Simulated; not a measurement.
# CuCrS2, a composed functional: a self-consistent calculation at fixed positions

Program: an electronic-structure code (development build), plane waves with its own PAW datasets. The cell is strained, with displaced atoms. It was generated, and needn't be a real material.

## Input

Lengths are in Å, energies in eV and positions fractional. Keys for the starting density, mixing and convergence are left out.

```yaml
crystal:
  lattice:
    - [1.754397, 3.032643, 0.001621]
    - [-1.743365, 3.026274, -0.00399]
    - [0.00635, -2.022083, 6.266883]
  atoms:
    - { symbol: Cu, position: [0.173443, 0.095586, 0.435095], spin: 1.0 }
    - { symbol: Cr, position: [0.962488, 0.015578, 0.00458], spin: 3.0 }
    - { symbol: S, position: [0.305137, 0.371383, 0.820715] }
    - { symbol: S, position: [0.737961, 0.788302, 0.176261] }
kpoints:
  mp_grid: { grid: [4, 4, 2], shift: [0, 0, 0] }
magnetization:
  spin_polarized: true
scf:
  occupations: { method: fermi_dirac, width: 0.0665 }
hamiltonian:
  pseudopotentials: { kind: paw }
  xc:
    exchange: pbe
    correlation: pbe
    exx: [{ coeff: 0.2, omega: 0.76 }, { coeff: 0.039 }]
basis:
  ecutwfc: 420
```

## Result

The hybrid ran on the mesh above. Its free energy and density were then corrected to a 6×6×3 mesh, by adding the change that a PBE run showed between the two meshes.

- Free energy: -11807.0388 eV per cell, -2951.7597 eV per atom (its zero depends on the PAW datasets)
- Valence electrons: 45
- k-points at the start of the run: 20
- Spin: collinear
- Total spin moment of the cell: about 3.1 μB

Electrons near each atom are the smooth valence density's integral over a sphere (radii in Å: Cu 1.40, Cr 1.40, S 1.32). The spheres may overlap, only waves up to 11 Å⁻¹ are summed, and the values aren't ionic charges. The spin moments are the program's own, from other spheres that don't overlap.

| Atom | Electrons | Spin moment, μB |
|---|---|---|
| Cu 1 | 18.29 | 0.04 |
| Cr 2 | 14.16 | 2.32 |
| S 3 | 5.62 | -0.01 |
| S 4 | 5.74 | -0.01 |

Long-wave Fourier components of the smooth valence density, as the integral over the cell of the density times exp(-iG·r), in electrons:

| h k l | d, Å | Re | Im |
|---|---|---|---|
| 0 0 1 | 6.266 | 0.65 | -7.29 |
| 0 0 2 | 3.133 | 16.3 | 10.2 |
| 1 0 0 | 2.996 | 14.8 | -10.6 |
| 1 1 -1 | 2.991 | 16.6 | 14.1 |
| 0 1 0 | 2.985 | 20.2 | -8.50 |
| 1 0 -1 | 2.885 | 3.02 | 17.4 |
| 1 1 0 | 2.883 | 3.84 | -10.3 |
| 0 1 -1 | 2.882 | -2.75 | 13.9 |
| 1 0 1 | 2.552 | 0.63 | 9.82 |
| 1 1 -2 | 2.547 | 0.00 | -8.37 |
| 0 1 1 | 2.540 | -2.49 | 0.17 |
| 0 1 -2 | 2.360 | 8.17 | -12.1 |
| 1 0 -2 | 2.358 | 1.25 | -9.53 |
| 1 1 1 | 2.358 | 2.09 | 14.7 |

This state isn't known to be the ground state. The atoms' spin moments are those before the correction to the finer mesh. A hybrid can settle in a wrong state on a partly filled d or f shell, so these values are doubtful.
